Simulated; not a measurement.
# CrF12MgFeSn, a composed functional: a self-consistent calculation at fixed positions

Program: an electronic-structure code (development build), plane waves with its own PAW datasets. The cell is a stack of two films. It was generated, and needn't be a real material.

## Input

Lengths are in Å, energies in eV and positions fractional. Keys for the starting density, mixing and convergence are left out.

```yaml
crystal:
  lattice:
    - [5.412297, 0.077297, 0.080618]
    - [2.639205, -4.416907, 0.038048]
    - [0.153575, 0.004973, 10.156576]
  atoms:
    - { symbol: Cr, position: [0.110944, 0.881108, 0.154645], spin: 3.0 }
    - { symbol: F, position: [0.182731, 0.184501, 0.081045] }
    - { symbol: F, position: [0.34172, 0.590589, 0.049914] }
    - { symbol: F, position: [0.760648, 0.956059, 0.065623] }
    - { symbol: F, position: [0.112734, 0.58785, 0.276372] }
    - { symbol: F, position: [0.878209, 0.20302, 0.240906] }
    - { symbol: F, position: [0.440059, 0.828199, 0.265817] }
    - { symbol: Mg, position: [0.776207, 0.590342, 0.389977] }
    - { symbol: F, position: [0.711518, 0.86056, 0.643485] }
    - { symbol: F, position: [0.362665, 0.61278, 0.640065] }
    - { symbol: F, position: [0.077642, 0.239533, 0.660969] }
    - { symbol: F, position: [0.74938, 0.594419, 0.89585] }
    - { symbol: F, position: [0.092573, 0.881806, 0.901235] }
    - { symbol: F, position: [0.297128, 0.299152, 0.912976] }
    - { symbol: Fe, position: [0.746418, 0.248382, 0.789589], spin: -4.0 }
    - { symbol: Sn, position: [0.385128, 0.944324, 0.545801] }
kpoints:
  mp_grid: { grid: [4, 4, 2], shift: [0.5, 0.0, 0.5] }
magnetization:
  spin_polarized: true
scf:
  occupations: { method: fermi_dirac }
hamiltonian:
  pseudopotentials: { kind: paw }
  xc: { exchange: { slater: 0.86, pbe: 0.14 }, correlation: pbe }
basis:
  ecutwfc: 420
```

## Result

- Free energy: -24902.1233 eV per cell, -1556.3827 eV per atom (its zero depends on the PAW datasets)
- Energy extrapolated to zero smearing: -24902.0154 eV per cell
- Valence electrons: 138
- k-points at the start of the run: 16
- Spin: collinear
- Total spin moment of the cell: about -4.0 μB

Electrons near each atom are the smooth valence density's integral over a sphere (radii in Å: Cr 1.40, F 0.96, Mg 1.40, Fe 1.40, Sn 1.40). The spheres may overlap, only waves up to 11 Å⁻¹ are summed, and the values aren't ionic charges. The spin moments are the program's own, from other spheres that don't overlap.

| Atom | Electrons | Spin moment, μB |
|---|---|---|
| Cr 1 | 14.83 | 1.26 |
| F 2 | 6.52 | -0.20 |
| F 3 | 6.59 | -0.08 |
| F 4 | 6.51 | -0.09 |
| F 5 | 6.65 | 0.01 |
| F 6 | 6.71 | 0.02 |
| F 7 | 6.64 | 0.00 |
| Mg 8 | 8.90 | 0.01 |
| F 9 | 6.68 | -0.01 |
| F 10 | 6.64 | -0.01 |
| F 11 | 6.66 | -0.02 |
| F 12 | 6.47 | -0.37 |
| F 13 | 6.49 | -0.34 |
| F 14 | 6.39 | -0.53 |
| Fe 15 | 14.58 | -3.65 |
| Sn 16 | 12.73 | 0.00 |

Long-wave Fourier components of the smooth valence density, as its integral over the cell times exp(-iG·r), in electrons:

| h k l | d, Å | Re | Im |
|---|---|---|---|
| 0 0 1 | 10.153 | 13.8 | 1.10 |
| 0 0 2 | 5.077 | -10.2 | -13.6 |
| 1 0 0 | 4.684 | 8.01 | -4.60 |
| 1 1 0 | 4.564 | 12.3 | -16.3 |
| 0 1 0 | 4.454 | 11.2 | 9.19 |
| 1 0 1 | 4.297 | 1.24 | -16.6 |
| 1 0 -1 | 4.212 | 26.2 | 5.90 |
| 1 1 1 | 4.203 | 17.1 | 17.8 |
| 1 1 -1 | 4.124 | 18.7 | 16.5 |
| 0 1 -1 | 4.079 | -16.3 | -5.76 |
| 0 1 1 | 4.078 | 20.8 | -11.1 |
| 1 0 2 | 3.489 | -34.4 | -13.6 |
| 1 1 2 | 3.437 | -17.9 | -5.91 |
| 1 0 -2 | 3.399 | 9.07 | -14.5 |

This state isn't known to be the ground state.
